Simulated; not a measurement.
# NiP6O2, PBE +U: a self-consistent calculation at fixed positions

Program: an electronic-structure code (development build), plane waves with its own PAW datasets. The cell is a known structure type with other elements put in, at an estimated volume. It was generated, and needn't be a real material.

## Input

Lengths are in Å, energies in eV and positions fractional. Keys for the starting density, mixing and convergence are left out.

```yaml
crystal:
  lattice:
    - [5.47953297, 0.0, 0.0]
    - [1.1697692, 5.41315518, 0.0]
    - [0.03328875, 1.10531106, 5.43374963]
  atoms:
    - { symbol: Ni, position: [0.0, 0.0, 0.0] }
    - { symbol: P, position: [0.08929, 0.23128, 0.68493] }
    - { symbol: P, position: [0.91071, 0.76872, 0.31507] }
    - { symbol: O, position: [0.5379, 0.57518, 0.55197] }
    - { symbol: O, position: [0.4621, 0.42482, 0.44803] }
    - { symbol: P, position: [0.22848, 0.6859, 0.90448] }
    - { symbol: P, position: [0.77152, 0.3141, 0.09552] }
    - { symbol: P, position: [0.29551, 0.05159, 0.19543] }
    - { symbol: P, position: [0.70449, 0.94841, 0.80457] }
kpoints:
  mp_grid: { grid: [4, 4, 4], shift: [0.5, 0.5, 0.5] }
magnetization:
  spin_polarized: true
scf:
  occupations: { method: fermi_dirac }
hamiltonian:
  pseudopotentials: { kind: paw }
  xc: pbe
  hubbard:
    projectors: all-electron-atomic
    sites: [{ species: Ni, l: d, u_eff: 2.22 }]
basis:
  ecutwfc: 420
```

## Result

- Free energy: -11494.7372 eV per cell, -1277.1930 eV per atom (its zero depends on the PAW datasets)
- Energy extrapolated to zero smearing: -11494.6338 eV per cell
- Valence electrons: 60
- k-points at the start of the run: 32
- Spin: collinear
- Total spin moment of the cell: about 0.6 μB

Electrons near each atom are the smooth valence density's integral over a sphere (radii in Å: Ni 1.38, P 1.39, O 0.95). The spheres may overlap, only waves up to 11 Å⁻¹ are summed, and the values aren't ionic charges. The spin moments are the program's own, from other spheres that don't overlap.

| Atom | Electrons | Spin moment, μB |
|---|---|---|
| Ni 1 | 19.55 | 0.00 |
| P 2 | 4.22 | -0.01 |
| P 3 | 4.22 | -0.01 |
| O 4 | 5.87 | 0.22 |
| O 5 | 5.87 | 0.22 |
| P 6 | 4.21 | -0.01 |
| P 7 | 4.21 | -0.01 |
| P 8 | 4.26 | 0.00 |
| P 9 | 4.26 | 0.00 |

Eigenvalues of the Hubbard occupation matrices (spin up; spin down):

- Ni 1 3d: 0.87 0.87 0.95 0.95 0.96; 0.87 0.87 0.95 0.95 0.96

Long-wave Fourier components of the smooth valence density, as its integral over the cell times exp(-iG·r), in electrons:

| h k l | d, Å | Re | Im |
|---|---|---|---|
| 0 0 1 | 5.434 | 11.6 | 0.00 |
| 1 0 0 | 5.352 | 10.8 | 0.00 |
| 0 1 0 | 5.304 | 11.5 | 0.00 |
| 1 1 0 | 4.250 | 22.2 | 0.00 |
| 0 1 1 | 4.242 | 22.7 | 0.00 |
| 1 0 -1 | 3.886 | 22.4 | 0.00 |
| 1 0 1 | 3.744 | 22.1 | 0.00 |
| 1 1 1 | 3.582 | 12.1 | 0.00 |
| 0 1 -1 | 3.466 | 23.0 | 0.00 |
| 1 -1 0 | 3.419 | 22.1 | 0.00 |
| 1 1 -1 | 3.154 | 9.21 | 0.00 |
| 1 -1 -1 | 3.115 | 9.30 | 0.00 |
| 0 0 2 | 2.717 | 16.5 | 0.00 |
| 1 -1 1 | 2.714 | -2.13 | 0.00 |

This state isn't known to be the ground state.
